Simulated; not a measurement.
# O4I2Bi2Ba2, PBEsol: a self-consistent calculation at fixed positions

Program: an electronic-structure code (development build), plane waves with its own PAW datasets. The cell is a known structure type with other elements put in, at an estimated volume, with no exact symmetry. It was generated, and needn't be a real material.

## Input

Lengths are in Å, energies in eV and positions fractional. Keys for the starting density, mixing and convergence are left out.

```yaml
crystal:
  lattice:
    - [5.99418963, 0.02764847, -0.04595563]
    - [2.96504938, -6.81737646, -0.01707502]
    - [0.04422353, 0.00490088, -5.75051509]
  atoms:
    - { symbol: O, position: [0.257896, 0.999854, 0.003757] }
    - { symbol: O, position: [0.752092, 0.00498, 0.500232] }
    - { symbol: O, position: [0.741401, 0.004476, 0.996535] }
    - { symbol: O, position: [0.250064, 0.999006, 0.498521] }
    - { symbol: I, position: [0.754762, 0.503916, 0.751531] }
    - { symbol: I, position: [0.257518, 0.490261, 0.257076] }
    - { symbol: Bi, position: [0.081781, 0.859952, 0.7548] }
    - { symbol: Bi, position: [0.936796, 0.135414, 0.24048] }
    - { symbol: Ba, position: [0.380585, 0.208372, 0.742068] }
    - { symbol: Ba, position: [0.598209, 0.797663, 0.253834] }
kpoints:
  mp_grid: { grid: [3, 3, 3], shift: [0.0, 0.0, 0.5] }
magnetization:
  spin_polarized: false
scf:
  occupations: { method: cold, width: 0.0887 }
  lower_state_search: "off"
hamiltonian:
  pseudopotentials: { kind: paw }
  xc: pbesol
basis:
  ecutwfc: 420
```

## Result

- Free energy: -53324.9076 eV per cell, -5332.4908 eV per atom (its zero depends on the PAW datasets)
- Energy extrapolated to zero smearing: -53324.9076 eV per cell
- Valence electrons: 108
- k-points at the start of the run: 14
- Spin: not polarised

Electrons near each atom are the smooth valence density's integral over a sphere (radii in Å: O 0.95, I 1.40, Bi 1.40, Ba 1.40). The spheres may overlap, only waves up to 11 Å⁻¹ are summed, and the values aren't ionic charges.

| Atom | Electrons |
|---|---|
| O 1 | 5.65 |
| O 2 | 5.59 |
| O 3 | 5.59 |
| O 4 | 5.64 |
| I 5 | 15.14 |
| I 6 | 15.14 |
| Bi 7 | 12.68 |
| Bi 8 | 12.72 |
| Ba 9 | 7.48 |
| Ba 10 | 7.49 |

Long-wave Fourier components of the smooth valence density, as the integral over the cell of the density times exp(-iG·r), in electrons:

| h k l | d, Å | Re | Im |
|---|---|---|---|
| 0 1 0 | 6.831 | 13.6 | -0.71 |
| 0 0 1 | 5.750 | 0.03 | -0.04 |
| 1 0 0 | 5.507 | 9.70 | -1.89 |
| 1 1 0 | 5.470 | 9.15 | -1.43 |
| 0 1 -1 | 4.402 | 7.02 | 0.47 |
| 0 1 1 | 4.396 | -5.14 | -0.58 |
| 1 0 1 | 4.007 | -9.24 | 1.77 |
| 1 1 1 | 3.990 | 11.1 | -1.31 |
| 1 0 -1 | 3.948 | 10.3 | -0.04 |
| 1 1 -1 | 3.937 | -10.1 | -0.45 |
| 1 -1 0 | 3.642 | 8.59 | -0.05 |
| 1 2 0 | 3.610 | 10.3 | -0.07 |
| 0 2 0 | 3.416 | 31.6 | 0.50 |
| 1 -1 1 | 3.092 | 42.4 | -2.02 |

This state isn't known to be the ground state.
